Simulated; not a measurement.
# VNi2Sn, PBE: a self-consistent calculation at fixed positions

Program: an electronic-structure code (development build), plane waves with its own PAW datasets. The cell is a known structure type with other elements put in, at an estimated volume. It was generated, and needn't be a real material.

## Input

Lengths are in Å, energies in eV and positions fractional. Keys for the starting density, mixing and convergence are left out.

```yaml
crystal:
  lattice:
    - [0.0, 2.98870855, 2.98870855]
    - [2.98870855, 0.0, 2.98870855]
    - [2.98870855, 2.98870855, 0.0]
  atoms:
    - { symbol: V, position: [0.5, 0.5, 0.5], spin: 2, spin_axis: [1.0, 0.0, 0.0] }
    - { symbol: Ni, position: [0.75, 0.75, 0.75], spin: 2, spin_axis: [1.0, 0.0, 0.0] }
    - { symbol: Sn, position: [0.0, 0.0, 0.0] }
    - { symbol: Ni, position: [0.25, 0.25, 0.25], spin: 2, spin_axis: [1.0, 0.0, 0.0] }
kpoints:
  mp_grid: { grid: [5, 5, 5], shift: [0.0, 0.0, 0.0] }
magnetization:
  noncollinear: true
  spin_orbit: false
  spin_spiral: { q: [0.468, -0.153, 0.258] }
scf:
  occupations: { method: fermi_dirac }
hamiltonian:
  pseudopotentials: { kind: paw }
  xc: pbe
basis:
  ecutwfc: 420
```

## Result

- Free energy: -20616.5376 eV per cell, -5154.1344 eV per atom (its zero depends on the PAW datasets)
- Energy extrapolated to zero smearing: -20616.4686 eV per cell
- Valence electrons: 63
- k-points at the start of the run: 63
- Spin: spinor wavefunctions

Electrons near each atom are the smooth valence density's integral over a sphere (radii in Å: V 1.40, Ni 1.38, Sn 1.40). The spheres may overlap, only waves up to 11 Å⁻¹ are summed, and the values aren't ionic charges. The spin moments are the program's own, under a smooth weight round each atom that overlaps its neighbours', so an atom can show some of a neighbour's spin and they needn't add up to the total. Each is in the spiral's frame at its atom.

| Atom | Electrons | Spin moment (x, y, z), μB |
|---|---|---|
| V 1 | 12.33 | 0.83, 0.00, 0.00 |
| Ni 2 | 17.99 | 0.02, -0.01, 0.00 |
| Sn 3 | 12.72 | 0.00, 0.00, 0.00 |
| Ni 4 | 17.99 | 0.02, 0.01, 0.00 |

Long-wave Fourier components of the smooth valence density, as its integral over the cell times exp(-iG·r), in electrons:

| h k l | d, Å | Re | Im |
|---|---|---|---|
| 1 1 1 | 3.451 | -0.03 | 0.00 |
| 0 0 1 | 3.451 | -0.03 | 0.00 |
| 0 1 0 | 3.451 | -0.04 | 0.00 |
| 1 0 0 | 3.451 | -0.04 | 0.00 |
| 0 1 1 | 2.989 | -10.8 | 0.00 |
| 1 0 1 | 2.989 | -10.8 | 0.00 |
| 1 1 0 | 2.989 | -10.8 | 0.00 |
| 1 1 2 | 2.113 | 33.5 | 0.00 |
| 1 2 1 | 2.113 | 33.5 | 0.00 |
| 1 -1 0 | 2.113 | 33.5 | 0.00 |
| 2 1 1 | 2.113 | 33.5 | 0.00 |
| 0 1 -1 | 2.113 | 33.5 | 0.00 |
| 1 0 -1 | 2.113 | 33.5 | 0.00 |
| 1 2 0 | 1.802 | -0.49 | 0.00 |

This state isn't known to be the ground state.
